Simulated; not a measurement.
# O16Rb8Li4V4, r2SCAN: a self-consistent calculation at fixed positions

Program: an electronic-structure code (development build), plane waves with its own PAW datasets. The cell is a slab in vacuum. It was generated, and needn't be a real material.

## Input

Lengths are in Å, energies in eV and positions fractional. Keys for the starting density, mixing and convergence are left out.

```yaml
crystal:
  lattice:
    - [6.605224, 0.0, 0.0]
    - [-0.000525, -8.04827, 0.0]
    - [0.0, 0.0, 22.365616]
  atoms:
    - { symbol: O, position: [0.564091, 0.716725, 0.086011] }
    - { symbol: O, position: [0.158274, 0.72356, 0.328526] }
    - { symbol: O, position: [0.238013, 0.217571, 0.030797] }
    - { symbol: O, position: [0.833324, 0.216442, 0.270957] }
    - { symbol: O, position: [0.376225, 0.711345, 0.200454] }
    - { symbol: O, position: [0.973653, 0.720696, 0.441304] }
    - { symbol: O, position: [0.022732, 0.220111, 0.158912] }
    - { symbol: O, position: [0.622991, 0.216882, 0.397289] }
    - { symbol: Rb, position: [0.528097, 0.047485, 0.1555] }
    - { symbol: Rb, position: [0.13048, 0.047518, 0.393398] }
    - { symbol: Rb, position: [0.866263, 0.544429, 0.204499] }
    - { symbol: Rb, position: [0.470755, 0.549659, 0.441165] }
    - { symbol: O, position: [0.484055, 0.416342, 0.146206] }
    - { symbol: O, position: [0.076444, 0.411479, 0.385626] }
    - { symbol: O, position: [0.902812, 0.906986, 0.212037] }
    - { symbol: O, position: [0.504967, 0.913509, 0.450677] }
    - { symbol: Li, position: [0.582811, 0.830756, 0.012691] }
    - { symbol: Li, position: [0.176087, 0.827113, 0.25189] }
    - { symbol: Li, position: [0.206515, 0.327853, 0.108026] }
    - { symbol: Li, position: [0.813087, 0.329716, 0.345803] }
    - { symbol: O, position: [0.161102, 0.575335, 0.101267] }
    - { symbol: O, position: [0.763155, 0.580413, 0.338883] }
    - { symbol: O, position: [0.636682, 0.071335, 0.021218] }
    - { symbol: O, position: [0.230016, 0.081027, 0.259386] }
    - { symbol: Rb, position: [0.795949, 0.404573, 0.046578] }
    - { symbol: Rb, position: [0.395619, 0.407189, 0.2851] }
    - { symbol: Rb, position: [0.995869, 0.910959, 0.071858] }
    - { symbol: Rb, position: [0.593811, 0.910803, 0.314044] }
    - { symbol: V, position: [0.391958, 0.613898, 0.135707] }
    - { symbol: V, position: [0.995444, 0.602076, 0.372427] }
    - { symbol: V, position: [0.996704, 0.106155, 0.226557] }
    - { symbol: V, position: [0.599634, 0.10818, 0.46342] }
kpoints:
  mp_grid: { grid: [3, 3, 1], shift: [0.0, 0.0, 0.0] }
magnetization:
  spin_polarized: false
scf:
  occupations: { method: fermi_dirac }
  lower_state_search: "off"
hamiltonian:
  pseudopotentials: { kind: paw }
  xc: r2scan
basis:
  ecutwfc: 500
```

## Result

- Free energy: -47830.0314 eV per cell, -1494.6885 eV per atom (its zero depends on the PAW datasets)
- Energy extrapolated to zero smearing: -47829.8525 eV per cell
- Valence electrons: 232
- k-points at the start of the run: 5
- Spin: not polarised

Electrons near each atom are the smooth valence density's integral over a sphere (radii in Å: O 0.95, Rb 1.40, Li 1.40, V 1.40). The spheres may overlap, only waves up to 11 Å⁻¹ are summed, and the values aren't ionic charges.

| Atom | Electrons |
|---|---|
| O 1 | 5.68 |
| O 2 | 5.70 |
| O 3 | 5.31 |
| O 4 | 5.73 |
| O 5 | 5.78 |
| O 6 | 5.57 |
| O 7 | 5.68 |
| O 8 | 5.67 |
| Rb 9 | 7.46 |
| Rb 10 | 7.46 |
| Rb 11 | 7.47 |
| Rb 12 | 7.45 |
| O 13 | 5.70 |
| O 14 | 5.77 |
| O 15 | 5.69 |
| O 16 | 5.62 |
| Li 17 | 3.03 |
| Li 18 | 3.43 |
| Li 19 | 3.57 |
| Li 20 | 3.57 |
| O 21 | 5.70 |
| O 22 | 5.73 |
| O 23 | 5.37 |
| O 24 | 5.72 |
| Rb 25 | 7.45 |
| Rb 26 | 7.46 |
| Rb 27 | 7.45 |
| Rb 28 | 7.46 |
| V 29 | 14.74 |
| V 30 | 14.64 |
| V 31 | 14.51 |
| V 32 | 13.12 |

Long-wave Fourier components of the smooth valence density, as its integral over the cell times exp(-iG·r), in electrons:

| h k l | d, Å | Re | Im |
|---|---|---|---|
| 0 0 1 | 22.366 | -0.01 | -153 |
| 0 0 2 | 11.183 | -10.7 | 0.98 |
| 0 1 0 | 8.048 | 0.38 | -0.09 |
| 0 1 1 | 7.573 | -0.84 | 0.85 |
| 0 1 -1 | 7.573 | -4.78 | -6.97 |
| 0 0 3 | 7.455 | -3.73 | -48.9 |
| 1 0 0 | 6.605 | 1.65 | 2.05 |
| 0 1 2 | 6.532 | 2.48 | 0.56 |
| 0 1 -2 | 6.532 | 1.82 | -1.59 |
| 1 0 1 | 6.335 | -6.19 | -19.5 |
| 1 0 -1 | 6.335 | 2.29 | 4.86 |
| 1 0 2 | 5.687 | -35.1 | 22.4 |
| 1 0 -2 | 5.687 | -13.2 | -2.28 |
| 0 0 4 | 5.591 | -13.3 | 13.4 |

This state isn't known to be the ground state.
